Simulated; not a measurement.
# Co2Th, r2SCANh: a self-consistent calculation at fixed positions

Program: an electronic-structure code (development build), plane waves with its own PAW datasets. The cell is a known structure type with other elements put in, at an estimated volume. It was generated, and needn't be a real material.

## Input

Lengths are in Å, energies in eV and positions fractional. Keys for the starting density, mixing and convergence are left out.

```yaml
crystal:
  lattice:
    - [0.0, 4.038604, 0.0]
    - [4.038604, 0.0, 0.0]
    - [2.019302, 2.019302, -4.910735]
  atoms:
    - { symbol: Co, position: [0.75, 0.25, 0.5], spin: 3.0 }
    - { symbol: Co, position: [0.25, 0.75, 0.5], spin: -3.0 }
    - { symbol: Th, position: [0.0, 0.0, 0.0] }
kpoints:
  mp_grid: { grid: [3, 3, 2], shift: [0, 0, 0] }
magnetization:
  spin_polarized: true
scf:
  occupations: { method: fermi_dirac }
hamiltonian:
  pseudopotentials: { kind: paw }
  xc: r2scanh
basis:
  ecutwfc: 500
```

## Result

The hybrid ran on the mesh above. Its free energy and density were then corrected to a 5×5×4 mesh, by adding the change that an r2SCAN run showed between the two meshes.

- Free energy: -23501.9254 eV per cell, -7833.9751 eV per atom (its zero depends on the PAW datasets)
- Valence electrons: 46
- Spin: collinear
- Total spin moment of the cell: about 0.0 μB

Electrons near each atom are the smooth valence density's integral over a sphere (radii in Å: Co 1.39, Th 1.40). The spheres may overlap, only waves up to 11 Å⁻¹ are summed, and the values aren't ionic charges. The spin moments are the program's own, from other spheres that don't overlap.

| Atom | Electrons | Spin moment, μB |
|---|---|---|
| Co 1 | 16.06 | 1.97 |
| Co 2 | 16.06 | -1.97 |
| Th 3 | 8.37 | 0.00 |

Long-wave Fourier components of the smooth valence density, as its integral over the cell times exp(-iG·r), in electrons:

| h k l | d, Å | Re | Im |
|---|---|---|---|
| 0 0 1 | 4.911 | -22.6 | 0.00 |
| 0 1 0 | 3.735 | 5.38 | 0.00 |
| 0 1 1 | 3.735 | 5.38 | 0.00 |
| 1 0 0 | 3.735 | 5.37 | 0.00 |
| 1 0 1 | 3.735 | 5.38 | 0.00 |
| 1 1 1 | 2.856 | -21.1 | 0.00 |
| 1 -1 0 | 2.856 | -21.1 | 0.00 |
| 0 1 2 | 2.543 | 2.57 | 0.00 |
| 0 1 -1 | 2.543 | 2.57 | 0.00 |
| 1 0 2 | 2.543 | 2.57 | 0.00 |
| 1 0 -1 | 2.543 | 2.57 | 0.00 |
| 1 1 0 | 2.469 | 24.7 | 0.00 |
| 1 1 2 | 2.469 | 24.7 | 0.00 |
| 1 -1 1 | 2.469 | 24.7 | 0.00 |

This state isn't known to be the ground state.
